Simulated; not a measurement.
# Sm3NIn, PBE: a self-consistent calculation at fixed positions

Program: an electronic-structure code (development build), plane waves with its own PAW datasets. The cell is strained, with displaced atoms. It was generated, and needn't be a real material.

## Input

Lengths are in Å, energies in eV and positions fractional. Keys for the starting density, mixing and convergence are left out.

```yaml
crystal:
  lattice:
    - [4.826468, 0.002611, -0.027546]
    - [0.002611, 4.937002, 0.033101]
    - [-0.027546, 0.033101, 4.862621]
  atoms:
    - { symbol: Sm, position: [0.534717, 0.515316, 0.990904] }
    - { symbol: Sm, position: [0.983813, 0.491455, 0.496856] }
    - { symbol: Sm, position: [0.482445, 0.005294, 0.51678] }
    - { symbol: "N", position: [0.467984, 0.488005, 0.503518] }
    - { symbol: In, position: [0.999156, 0.020322, 0.007334] }
kpoints:
  mp_grid: { grid: [4, 4, 4], shift: [0.5, 0.5, 0.5] }
magnetization:
  spin_polarized: false
scf:
  occupations: { method: fermi_dirac }
  lower_state_search: "off"
hamiltonian:
  pseudopotentials: { kind: paw }
  xc: pbe
basis:
  ecutwfc: 420
```

## Result

- Free energy: -30706.3743 eV per cell, -6141.2749 eV per atom (its zero depends on the PAW datasets)
- Energy extrapolated to zero smearing: -30705.3151 eV per cell
- Valence electrons: 66
- k-points at the start of the run: 32
- Spin: not polarised

Electrons near each atom are the smooth valence density's integral over a sphere (radii in Å: Sm 1.40, N 1.02, In 1.40). The spheres may overlap, only waves up to 11 Å⁻¹ are summed, and the values aren't ionic charges.

| Atom | Electrons |
|---|---|
| Sm 1 | 13.81 |
| Sm 2 | 13.83 |
| Sm 3 | 13.79 |
| N 4 | 4.83 |
| In 5 | 11.55 |

Long-wave Fourier components of the smooth valence density, as the integral over the cell of the density times exp(-iG·r), in electrons:

| h k l | d, Å | Re | Im |
|---|---|---|---|
| 0 1 0 | 4.937 | -6.29 | -1.57 |
| 0 0 1 | 4.862 | -6.20 | 1.38 |
| 1 0 0 | 4.826 | -5.82 | 1.72 |
| 0 1 1 | 3.488 | 2.50 | 1.19 |
| 1 1 0 | 3.453 | 2.01 | -5.28 |
| 1 -1 0 | 3.449 | 2.47 | -1.46 |
| 1 0 -1 | 3.445 | 2.62 | 5.24 |
| 0 1 -1 | 3.441 | 2.64 | 0.81 |
| 1 0 1 | 3.406 | 2.66 | 0.75 |
| 1 -1 -1 | 2.837 | 27.9 | 1.57 |
| 1 1 1 | 2.817 | 27.8 | -2.89 |
| 1 1 -1 | 2.814 | 27.5 | -1.89 |
| 1 -1 1 | 2.790 | 27.8 | 0.61 |
| 0 2 0 | 2.468 | 29.5 | -2.16 |

This state isn't known to be the ground state. Spin polarisation was switched off, and a magnetic state may lie much lower.
